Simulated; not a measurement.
# PtCdN6C6, PBEsol: a self-consistent calculation at fixed positions

Program: an electronic-structure code (development build), plane waves with its own PAW datasets. The cell matches entry 4100925 of the Crystallography Open Database, at 1.021 times its volume per atom.

## Input

Lengths are in Å, energies in eV and positions fractional. Keys for the starting density, mixing and convergence are left out.

```yaml
crystal:
  lattice:
    - [0.0, 5.506544, 5.506544]
    - [5.506544, 0.0, 5.506544]
    - [5.506544, 5.506544, 0.0]
  atoms:
    - { symbol: Pt, position: [0.0, 0.0, 0.0] }
    - { symbol: Cd, position: [0.5, 0.5, 0.5] }
    - { symbol: "N", position: [0.714, 0.714, 0.286] }
    - { symbol: "N", position: [0.286, 0.286, 0.714] }
    - { symbol: "N", position: [0.286, 0.714, 0.714] }
    - { symbol: "N", position: [0.714, 0.286, 0.286] }
    - { symbol: "N", position: [0.714, 0.286, 0.714] }
    - { symbol: "N", position: [0.286, 0.714, 0.286] }
    - { symbol: C, position: [0.8145, 0.8145, 0.1855] }
    - { symbol: C, position: [0.1855, 0.1855, 0.8145] }
    - { symbol: C, position: [0.1855, 0.8145, 0.8145] }
    - { symbol: C, position: [0.8145, 0.1855, 0.1855] }
    - { symbol: C, position: [0.8145, 0.1855, 0.8145] }
    - { symbol: C, position: [0.1855, 0.8145, 0.1855] }
kpoints:
  mp_grid: { grid: [3, 3, 3], shift: [0.0, 0.0, 0.0] }
magnetization:
  spin_polarized: false
scf:
  occupations: { method: fermi_dirac }
  lower_state_search: "off"
hamiltonian:
  pseudopotentials: { kind: paw }
  xc: pbesol
basis:
  ecutwfc: 420
```

## Result

- Free energy: -24312.3401 eV per cell, -1736.5957 eV per atom (its zero depends on the PAW datasets)
- Energy extrapolated to zero smearing: -24312.3401 eV per cell
- Valence electrons: 92
- k-points at the start of the run: 4
- Spin: not polarised

Electrons near each atom are the smooth valence density's integral over a sphere (radii in Å: Pt 1.40, Cd 1.40, N 1.02, C 1.06). The spheres may overlap, only waves up to 11 Å⁻¹ are summed, and the values aren't ionic charges.

| Atom | Electrons |
|---|---|
| Pt 1 | 17.66 |
| Cd 2 | 18.60 |
| N 3 | 5.43 |
| N 4 | 5.43 |
| N 5 | 5.43 |
| N 6 | 5.43 |
| N 7 | 5.43 |
| N 8 | 5.43 |
| C 9 | 4.86 |
| C 10 | 4.86 |
| C 11 | 4.86 |
| C 12 | 4.86 |
| C 13 | 4.86 |
| C 14 | 4.86 |

Long-wave Fourier components of the smooth valence density, as its integral over the cell times exp(-iG·r), in electrons:

| h k l | d, Å | Re | Im |
|---|---|---|---|
| 0 0 1 | 6.358 | -0.22 | 0.00 |
| 0 1 0 | 6.358 | -0.22 | 0.00 |
| 1 0 0 | 6.358 | -0.22 | 0.00 |
| 1 1 1 | 6.358 | -0.22 | 0.00 |
| 0 1 1 | 5.506 | 51.0 | 0.00 |
| 1 0 1 | 5.506 | 51.0 | 0.00 |
| 1 1 0 | 5.506 | 51.0 | 0.00 |
| 1 2 1 | 3.894 | 20.0 | 0.00 |
| 2 1 1 | 3.894 | 20.0 | 0.00 |
| 0 1 -1 | 3.894 | 20.0 | 0.00 |
| 1 0 -1 | 3.894 | 20.0 | 0.00 |
| 1 1 2 | 3.894 | 20.0 | 0.00 |
| 1 -1 0 | 3.894 | 20.0 | 0.00 |
| 0 1 2 | 3.321 | -2.02 | 0.00 |

This state isn't known to be the ground state.
